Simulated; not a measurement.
# Ni2Pr2, PBE: a self-consistent calculation at fixed positions

Program: an electronic-structure code (development build), plane waves with its own PAW datasets. The cell is a known structure type with other elements put in, at an estimated volume. It was generated, and needn't be a real material.

## Input

Lengths are in Å, energies in eV and positions fractional. Keys for the starting density, mixing and convergence are left out.

```yaml
crystal:
  lattice:
    - [3.47149992, 3.47149992, 0.0]
    - [3.47149992, -3.47149992, 0.0]
    - [0.0, 0.0, 3.47149992]
  atoms:
    - { symbol: Ni, position: [0.0, 0.0, 0.0] }
    - { symbol: Ni, position: [0.5, 0.5, 0.0] }
    - { symbol: Pr, position: [0.0, 0.5, 0.5] }
    - { symbol: Pr, position: [0.5, 0.0, 0.5] }
kpoints:
  mp_grid: { grid: [4, 4, 5], shift: [0.0, 0.0, 0.0] }
magnetization:
  spin_polarized: true
scf:
  occupations: { method: fermi_dirac }
hamiltonian:
  pseudopotentials: { kind: paw }
  xc: pbe
basis:
  ecutwfc: 420
```

## Result

- Free energy: -25549.6096 eV per cell, -6387.4024 eV per atom (its zero depends on the PAW datasets)
- Energy extrapolated to zero smearing: -25549.3942 eV per cell
- Valence electrons: 62
- k-points at the start of the run: 42 (the crystal's symmetry wasn't imposed)
- Spin: collinear
- Total spin moment of the cell: about 4.4 μB

Electrons near each atom are the smooth valence density's integral over a sphere (radii in Å: Ni 1.38, Pr 1.40). The spheres may overlap, only waves up to 11 Å⁻¹ are summed, and the values aren't ionic charges. The spin moments are the program's own, from other spheres that don't overlap.

| Atom | Electrons | Spin moment, μB |
|---|---|---|
| Ni 1 | 17.46 | -0.10 |
| Ni 2 | 17.46 | -0.10 |
| Pr 3 | 10.52 | 2.09 |
| Pr 4 | 10.52 | 2.09 |

Long-wave Fourier components of the smooth valence density, as the integral over the cell of the density times exp(-iG·r), in electrons:

| h k l | d, Å | Re | Im |
|---|---|---|---|
| 0 0 1 | 3.471 | 15.6 | 0.00 |
| 1 1 0 | 3.471 | 15.6 | 0.00 |
| 1 -1 0 | 3.471 | 15.6 | 0.00 |
| 1 1 1 | 2.455 | 32.3 | 0.00 |
| 1 1 -1 | 2.455 | 32.3 | 0.00 |
| 1 -1 1 | 2.455 | 32.3 | 0.00 |
| 1 -1 -1 | 2.455 | 32.3 | 0.00 |
| 2 0 0 | 2.455 | 32.3 | 0.00 |
| 0 2 0 | 2.455 | 32.3 | 0.00 |
| 2 0 1 | 2.004 | 15.8 | 0.00 |
| 2 0 -1 | 2.004 | 15.8 | 0.00 |
| 0 2 1 | 2.004 | 15.8 | 0.00 |
| 0 2 -1 | 2.004 | 15.8 | 0.00 |
| 0 0 2 | 1.736 | 21.2 | 0.00 |

This state isn't known to be the ground state. An open f shell has many self-consistent states, and a run often ends in a higher one.
